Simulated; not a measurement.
# MgB2, a composed functional: a self-consistent calculation at fixed positions

Program: an electronic-structure code (development build), plane waves with its own PAW datasets. The cell is a known structure type with other elements put in, at an estimated volume, with no exact symmetry. It was generated, and needn't be a real material.

## Input

Lengths are in Å, energies in eV and positions fractional. Keys for the starting density, mixing and convergence are left out.

```yaml
crystal:
  lattice:
    - [3.14175189, -0.08717543, 0.00122184]
    - [-1.64637194, 2.79085858, 0.03641896]
    - [0.00139554, 0.04882892, 3.46443271]
  atoms:
    - { symbol: Mg, position: [0.972739, 0.013536, 0.992277] }
    - { symbol: B, position: [0.334581, 0.665362, 0.4937] }
    - { symbol: B, position: [0.664834, 0.34545, 0.500526] }
kpoints:
  mp_grid: { grid: [7, 7, 5], shift: [0.0, 0.5, 0.5] }
magnetization:
  spin_polarized: false
scf:
  occupations: { method: fermi_dirac }
  lower_state_search: "off"
hamiltonian:
  pseudopotentials: { kind: paw }
  xc:
    exchange: { pbe: { weight: 1.0, kappa: 0.589, mu: 0.1891 } }
    correlation: pbe
basis:
  ecutwfc: 420
```

## Result

- Free energy: -2226.9306 eV per cell, -742.3102 eV per atom (its zero depends on the PAW datasets)
- Energy extrapolated to zero smearing: -2226.9174 eV per cell
- Valence electrons: 16
- k-points at the start of the run: 123
- Spin: not polarised

Electrons near each atom are the smooth valence density's integral over a sphere (radii in Å: Mg 1.40, B 1.15). The spheres may overlap, only waves up to 11 Å⁻¹ are summed, and the values aren't ionic charges.

| Atom | Electrons |
|---|---|
| Mg 1 | 9.31 |
| B 2 | 3.08 |
| B 3 | 3.06 |

Long-wave Fourier components of the smooth valence density, as its integral over the cell times exp(-iG·r), in electrons:

| h k l | d, Å | Re | Im |
|---|---|---|---|
| 0 0 1 | 3.463 | 4.07 | 0.31 |
| 1 -1 0 | 2.791 | 5.53 | 1.72 |
| 0 1 0 | 2.743 | 5.47 | -0.54 |
| 1 0 0 | 2.662 | 5.46 | 1.15 |
| 1 -1 -1 | 2.187 | 6.53 | 1.26 |
| 0 1 1 | 2.180 | 6.82 | -0.23 |
| 1 -1 1 | 2.160 | 6.36 | 1.84 |
| 1 0 1 | 2.126 | 6.42 | 1.31 |
| 0 1 -1 | 2.122 | 6.55 | -0.83 |
| 1 0 -1 | 2.095 | 6.47 | 0.71 |
| 0 0 2 | 1.732 | 5.70 | 0.52 |
| 1 -2 0 | 1.619 | 4.77 | 1.65 |
| 2 -1 0 | 1.569 | 4.38 | 1.98 |
| 1 1 0 | 1.544 | 4.75 | 0.40 |

This state isn't known to be the ground state.
